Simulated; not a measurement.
# BiKF6, r2SCAN: a self-consistent calculation at fixed positions

Program: an electronic-structure code (development build), plane waves with its own PAW datasets. The cell is a known structure type with other elements put in, then strained and with its atoms displaced. It was generated, and needn't be a real material.

## Input

Lengths are in Å, energies in eV and positions fractional. Keys for the starting density, mixing and convergence are left out.

```yaml
crystal:
  lattice:
    - [3.792239, 2.303353, 2.633872]
    - [-3.8241, 2.315091, 2.670653]
    - [-0.005765, -4.505877, 2.556955]
  atoms:
    - { symbol: Bi, position: [0.966378, 0.998231, 0.997933] }
    - { symbol: K, position: [0.496356, 0.508182, 0.495216] }
    - { symbol: F, position: [0.742373, 0.773941, 0.089632] }
    - { symbol: F, position: [0.119814, 0.702003, 0.823514] }
    - { symbol: F, position: [0.798674, 0.088189, 0.692929] }
    - { symbol: F, position: [0.291253, 0.231999, 0.954713] }
    - { symbol: F, position: [0.922314, 0.28526, 0.242616] }
    - { symbol: F, position: [0.204216, 0.899536, 0.2952] }
kpoints:
  mp_grid: { grid: [4, 4, 4], shift: [0.0, 0.5, 0.0] }
magnetization:
  spin_polarized: false
scf:
  occupations: { method: gaussian, width: 0.2096 }
  lower_state_search: "off"
hamiltonian:
  pseudopotentials: { kind: paw }
  xc: r2scan
basis:
  ecutwfc: 500
```

## Result

- Free energy: -18811.3911 eV per cell, -2351.4239 eV per atom (its zero depends on the PAW datasets)
- Energy extrapolated to zero smearing: -18811.3911 eV per cell
- Valence electrons: 66
- k-points at the start of the run: 32
- Spin: not polarised

Electrons near each atom are the smooth valence density's integral over a sphere (radii in Å: Bi 1.40, K 1.40, F 0.96). The spheres may overlap, only waves up to 11 Å⁻¹ are summed, and the values aren't ionic charges.

| Atom | Electrons |
|---|---|
| Bi 1 | 14.33 |
| K 2 | 7.77 |
| F 3 | 6.92 |
| F 4 | 6.76 |
| F 5 | 6.82 |
| F 6 | 6.72 |
| F 7 | 6.80 |
| F 8 | 6.76 |

Long-wave Fourier components of the smooth valence density, as its integral over the cell times exp(-iG·r), in electrons:

| h k l | d, Å | Re | Im |
|---|---|---|---|
| 0 1 0 | 5.136 | 13.4 | 0.73 |
| 1 0 0 | 5.086 | 16.3 | 0.70 |
| 0 0 1 | 5.077 | 15.1 | -2.59 |
| 0 1 -1 | 3.906 | 12.8 | 1.67 |
| 1 0 -1 | 3.896 | 14.4 | 0.76 |
| 1 -1 0 | 3.808 | 14.0 | 2.97 |
| 1 1 0 | 3.446 | 15.7 | 3.08 |
| 0 1 1 | 3.374 | 11.8 | 1.24 |
| 1 0 1 | 3.351 | 13.6 | -1.89 |
| 1 1 -1 | 3.158 | 7.59 | 3.15 |
| 1 -1 -1 | 3.052 | 13.1 | 0.43 |
| 1 -1 1 | 3.041 | 8.55 | -2.93 |
| 1 1 1 | 2.620 | -23.4 | 5.85 |
| 0 2 0 | 2.568 | -3.73 | -0.33 |

This state isn't known to be the ground state.
